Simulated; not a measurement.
# Ce3NCr, PBE0: a self-consistent calculation at fixed positions

Program: an electronic-structure code (development build), plane waves with its own PAW datasets. The cell is a known structure type with other elements put in, then strained and with its atoms displaced. It was generated, and needn't be a real material.

## Input

Lengths are in Å, energies in eV and positions fractional. Keys for the starting density, mixing and convergence are left out.

```yaml
crystal:
  lattice:
    - [4.67234, -0.019788, 0.083121]
    - [-0.019788, 4.686979, -0.03042]
    - [0.083121, -0.03042, 4.810718]
  atoms:
    - { symbol: Ce, position: [0.501583, 0.496561, 0.006082] }
    - { symbol: Ce, position: [0.01109, 0.491028, 0.518591] }
    - { symbol: Ce, position: [0.497694, 0.015358, 0.509045] }
    - { symbol: "N", position: [0.523916, 0.49907, 0.488539] }
    - { symbol: Cr, position: [0.003191, 0.017307, 0.011111] }
kpoints:
  mp_grid: { grid: [2, 2, 2], shift: [0, 0, 0] }
magnetization:
  spin_polarized: false
scf:
  occupations: { method: gaussian, width: 0.1395 }
hamiltonian:
  pseudopotentials: { kind: paw }
  xc: pbe0
basis:
  ecutwfc: 420
```

## Result

The hybrid ran on the mesh above. Its free energy and density were then corrected to a 4×4×4 mesh, by adding the change that a PBE run showed between the two meshes.

- Free energy: -23492.0194 eV per cell, -4698.4039 eV per atom (its zero depends on the PAW datasets)
- Valence electrons: 55
- k-points at the start of the run: 8
- Spin: not polarised

Electrons near each atom are the smooth valence density's integral over a sphere (radii in Å: Ce 1.40, N 1.02, Cr 1.40). The spheres may overlap, only waves up to 11 Å⁻¹ are summed, and the values aren't ionic charges.

| Atom | Electrons |
|---|---|
| Ce 1 | 9.41 |
| Ce 2 | 9.46 |
| Ce 3 | 9.46 |
| N 4 | 5.06 |
| Cr 5 | 12.97 |

Long-wave Fourier components of the smooth valence density, as its integral over the cell times exp(-iG·r), in electrons:

| h k l | d, Å | Re | Im |
|---|---|---|---|
| 0 0 1 | 4.808 | -0.40 | -0.07 |
| 0 1 0 | 4.687 | -0.47 | -2.69 |
| 1 0 0 | 4.670 | -0.34 | -0.17 |
| 1 0 1 | 3.410 | 8.51 | -0.17 |
| 0 1 -1 | 3.377 | 8.39 | 0.17 |
| 0 1 1 | 3.335 | 8.32 | -0.91 |
| 1 -1 0 | 3.322 | 8.37 | 0.21 |
| 1 1 0 | 3.295 | 8.25 | -1.25 |
| 1 0 -1 | 3.293 | 8.30 | -0.35 |
| 1 -1 1 | 2.777 | 16.8 | -0.52 |
| 1 1 1 | 2.738 | 16.3 | -2.59 |
| 1 1 -1 | 2.698 | 16.2 | 0.59 |
| 1 -1 -1 | 2.691 | 16.0 | 2.67 |
| 0 0 2 | 2.404 | 18.4 | -1.80 |

This state isn't known to be the ground state.
